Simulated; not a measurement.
# Cd8P12Br4, r2SCAN: a self-consistent calculation at fixed positions

Program: an electronic-structure code (development build), plane waves with its own PAW datasets. The cell is disordered. It was generated, and needn't be a real material.

## Input

Lengths are in Å, energies in eV and positions fractional. Keys for the starting density, mixing and convergence are left out.

```yaml
crystal:
  lattice:
    - [8.837049, 1.185754, -0.077085]
    - [-0.531335, 8.06784, 0.668626]
    - [-0.613851, 0.750966, 8.519352]
  atoms:
    - { symbol: Cd, position: [0.161961, 0.762242, 0.22098] }
    - { symbol: Cd, position: [0.359589, 0.503407, 0.947513] }
    - { symbol: Cd, position: [0.74129, 0.546484, 0.191989] }
    - { symbol: Cd, position: [0.488429, 0.469929, 0.604469] }
    - { symbol: Cd, position: [0.555665, 0.833516, 0.917928] }
    - { symbol: Cd, position: [0.15701, 0.863141, 0.836056] }
    - { symbol: Cd, position: [0.223221, 0.044956, 0.479938] }
    - { symbol: Cd, position: [0.690882, 0.299272, 0.931457] }
    - { symbol: P, position: [0.427571, 0.29791, 0.327893] }
    - { symbol: P, position: [0.939056, 0.517837, 0.825182] }
    - { symbol: P, position: [0.808588, 0.381241, 0.534997] }
    - { symbol: P, position: [0.095778, 0.427963, 0.142524] }
    - { symbol: P, position: [0.577472, 0.076879, 0.596728] }
    - { symbol: P, position: [0.695584, 0.741211, 0.636755] }
    - { symbol: P, position: [0.174844, 0.414046, 0.481123] }
    - { symbol: P, position: [0.173263, 0.121699, 0.064582] }
    - { symbol: P, position: [0.940746, 0.162803, 0.266341] }
    - { symbol: P, position: [0.876272, 0.967135, 0.984292] }
    - { symbol: P, position: [0.756504, 0.905777, 0.286343] }
    - { symbol: P, position: [0.482347, 0.083998, 0.123301] }
    - { symbol: Br, position: [0.472452, 0.812059, 0.378412] }
    - { symbol: Br, position: [0.354974, 0.166918, 0.803389] }
    - { symbol: Br, position: [0.896192, 0.030796, 0.588673] }
    - { symbol: Br, position: [0.967867, 0.686192, 0.503735] }
kpoints:
  mp_grid: { grid: [2, 3, 2], shift: [0.0, 0.5, 0.5] }
magnetization:
  spin_polarized: false
scf:
  occupations: { method: fermi_dirac }
  lower_state_search: "off"
hamiltonian:
  pseudopotentials: { kind: paw }
  xc: r2scan
basis:
  ecutwfc: 500
```

## Result

- Free energy: -86409.3084 eV per cell, -3600.3879 eV per atom (its zero depends on the PAW datasets)
- Energy extrapolated to zero smearing: -86409.1080 eV per cell
- Valence electrons: 248
- k-points at the start of the run: 6
- Spin: not polarised

Electrons near each atom are the smooth valence density's integral over a sphere (radii in Å: Cd 1.40, P 1.39, Br 1.40). The spheres may overlap, only waves up to 11 Å⁻¹ are summed, and the values aren't ionic charges.

| Atom | Electrons |
|---|---|
| Cd 1 | 18.51 |
| Cd 2 | 18.53 |
| Cd 3 | 18.50 |
| Cd 4 | 18.54 |
| Cd 5 | 18.54 |
| Cd 6 | 18.54 |
| Cd 7 | 18.51 |
| Cd 8 | 18.52 |
| P 9 | 3.99 |
| P 10 | 3.89 |
| P 11 | 3.87 |
| P 12 | 4.01 |
| P 13 | 3.94 |
| P 14 | 3.97 |
| P 15 | 3.94 |
| P 16 | 4.00 |
| P 17 | 3.98 |
| P 18 | 3.94 |
| P 19 | 3.97 |
| P 20 | 4.04 |
| Br 21 | 6.05 |
| Br 22 | 6.05 |
| Br 23 | 6.02 |
| Br 24 | 6.02 |

Long-wave Fourier components of the smooth valence density, as its integral over the cell times exp(-iG·r), in electrons:

| h k l | d, Å | Re | Im |
|---|---|---|---|
| 1 0 0 | 8.868 | -24.8 | -16.1 |
| 0 0 1 | 8.416 | 21.3 | 7.34 |
| 0 1 0 | 7.964 | -6.55 | 19.1 |
| 0 1 1 | 6.383 | -2.38 | 15.4 |
| 1 0 -1 | 6.367 | -16.0 | 34.8 |
| 1 1 0 | 6.175 | 38.3 | -13.4 |
| 1 0 1 | 5.872 | -9.87 | -11.4 |
| 1 -1 0 | 5.703 | 8.70 | -36.0 |
| 0 1 -1 | 5.328 | -21.9 | 3.82 |
| 1 1 1 | 5.187 | 1.86 | 23.1 |
| 1 -1 -1 | 5.174 | -15.8 | 3.34 |
| 1 1 -1 | 4.794 | 22.8 | -7.53 |
| 2 0 0 | 4.434 | -22.2 | -27.3 |
| 1 -1 1 | 4.370 | -32.3 | 22.9 |

This state isn't known to be the ground state.
